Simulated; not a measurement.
# RbZn3CdP3, PBE: a self-consistent calculation at fixed positions

Program: an electronic-structure code (development build), plane waves with its own PAW datasets. The cell is a crystal's, with a point defect. It was generated, and needn't be a real material.

## Input

Lengths are in Å, energies in eV and positions fractional. Keys for the starting density, mixing and convergence are left out.

```yaml
crystal:
  lattice:
    - [4.135231, 0.001899, 0.041254]
    - [0.001899, 4.156636, -0.005084]
    - [0.10233, -0.01261, 10.392687]
  atoms:
    - { symbol: Rb, position: [0.997243, 0.992221, 0.506549] }
    - { symbol: Zn, position: [0.003001, 0.506577, 0.158504] }
    - { symbol: Cd, position: [0.507039, 0.993806, 0.159611] }
    - { symbol: Zn, position: [0.990155, 0.491528, 0.851576] }
    - { symbol: Zn, position: [0.486007, 0.990019, 0.836946] }
    - { symbol: P, position: [0.492131, 0.492081, 0.287321] }
    - { symbol: P, position: [0.495, 0.489432, 0.712078] }
    - { symbol: P, position: [0.995143, 0.002812, 0.997379] }
kpoints:
  mp_grid: { grid: [4, 4, 2], shift: [0.5, 0.5, 0.0] }
magnetization:
  spin_polarized: false
scf:
  occupations: { method: fermi_dirac }
  lower_state_search: "off"
hamiltonian:
  pseudopotentials: { kind: paw }
  xc: pbe
basis:
  ecutwfc: 420
```

## Result

- Free energy: -23747.9824 eV per cell, -2968.4978 eV per atom (its zero depends on the PAW datasets)
- Energy extrapolated to zero smearing: -23747.9823 eV per cell
- Valence electrons: 80
- k-points at the start of the run: 16
- Spin: not polarised

Electrons near each atom are the smooth valence density's integral over a sphere (radii in Å: Rb 1.40, Zn 1.40, Cd 1.40, P 1.39). The spheres may overlap, only waves up to 11 Å⁻¹ are summed, and the values aren't ionic charges.

| Atom | Electrons |
|---|---|
| Rb 1 | 7.44 |
| Zn 2 | 11.27 |
| Cd 3 | 18.96 |
| Zn 4 | 11.23 |
| Zn 5 | 11.25 |
| P 6 | 4.60 |
| P 7 | 4.49 |
| P 8 | 4.62 |

Long-wave Fourier components of the smooth valence density, as its integral over the cell times exp(-iG·r), in electrons:

| h k l | d, Å | Re | Im |
|---|---|---|---|
| 0 0 1 | 10.391 | 23.7 | -6.32 |
| 0 0 2 | 5.196 | -15.7 | -6.34 |
| 0 1 0 | 4.157 | 8.79 | 0.99 |
| 1 0 0 | 4.135 | -3.61 | 0.21 |
| 1 0 1 | 3.868 | -3.16 | 5.14 |
| 0 1 -1 | 3.863 | 0.37 | 4.65 |
| 0 1 1 | 3.856 | 1.91 | -4.03 |
| 1 0 -1 | 3.816 | -4.36 | -4.64 |
| 0 0 3 | 3.464 | -40.4 | 1.08 |
| 1 0 2 | 3.267 | 15.0 | 5.45 |
| 0 1 -2 | 3.250 | 5.81 | 5.64 |
| 0 1 2 | 3.242 | 7.35 | -5.82 |
| 1 0 -2 | 3.204 | 13.4 | -4.79 |
| 1 1 0 | 2.933 | -28.8 | -1.00 |

This state isn't known to be the ground state.
